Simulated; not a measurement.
# OCNH3, PBE: a self-consistent calculation at fixed positions

Program: an electronic-structure code (development build), plane waves with its own PAW datasets. The system is an isolated atom, molecule or cluster in a periodic box.

## Input

Lengths are in Å, energies in eV and positions fractional. Keys for the starting density, mixing and convergence are left out.

```yaml
crystal:
  lattice:
    - [10.137651, 0.0, 0.0]
    - [0.0, 10.069574, 0.0]
    - [0.0, 0.0, 9.5232]
  atoms:
    - { symbol: O, position: [0.46869381, 0.613711117, 0.477048847] }
    - { symbol: C, position: [0.526686374, 0.485976456, 0.469607085] }
    - { symbol: "N", position: [0.474951692, 0.386288883, 0.530545944] }
    - { symbol: H, position: [0.383694841, 0.606288793, 0.42648195] }
    - { symbol: H, position: [0.616305159, 0.472189209, 0.408451428] }
    - { symbol: H, position: [0.390891429, 0.401325864, 0.591548572] }
kpoints:
  mp_grid: { grid: [1, 1, 1], shift: [0.0, 0.0, 0.0] }
magnetization:
  spin_polarized: false
scf:
  occupations: { method: fermi_dirac }
  lower_state_search: "off"
hamiltonian:
  pseudopotentials: { kind: paw }
  xc: pbe
basis:
  ecutwfc: 420
```

## Result

- Free energy: -1249.0189 eV per cell, -208.1698 eV per atom (its zero depends on the PAW datasets)
- Energy extrapolated to zero smearing: -1249.0189 eV per cell
- Valence electrons: 18
- k-points at the start of the run: 1
- Spin: not polarised

Electrons near each atom are the smooth valence density's integral over a sphere (radii in Å: O 0.95, C 1.06, N 1.02, H 0.66). The spheres may overlap, only waves up to 11 Å⁻¹ are summed, and the values aren't ionic charges.

| Atom | Electrons |
|---|---|
| O 1 | 5.93 |
| C 2 | 4.94 |
| N 3 | 5.37 |
| H 4 | 0.99 |
| H 5 | 0.87 |
| H 6 | 0.91 |

Long-wave Fourier components of the smooth valence density, as its integral over the cell times exp(-iG·r), in electrons:

| h k l | d, Å | Re | Im |
|---|---|---|---|
| 1 0 0 | 10.138 | -16.5 | -1.74 |
| 0 1 0 | 10.070 | -14.1 | 0.13 |
| 0 0 1 | 9.523 | -16.6 | -0.94 |
| 1 1 0 | 7.144 | 13.3 | 0.89 |
| 1 -1 0 | 7.144 | 12.5 | 1.22 |
| 1 0 1 | 6.941 | 15.8 | 2.45 |
| 1 0 -1 | 6.941 | 14.9 | 0.83 |
| 0 1 1 | 6.919 | 14.5 | 0.70 |
| 0 1 -1 | 6.919 | 11.6 | -1.16 |
| 1 1 1 | 5.715 | -14.1 | -2.04 |
| 1 1 -1 | 5.715 | -10.6 | 0.50 |
| 1 -1 1 | 5.715 | -10.7 | -1.59 |
| 1 -1 -1 | 5.715 | -12.4 | -0.92 |
| 2 0 0 | 5.069 | 12.8 | 3.01 |

This state isn't known to be the ground state.
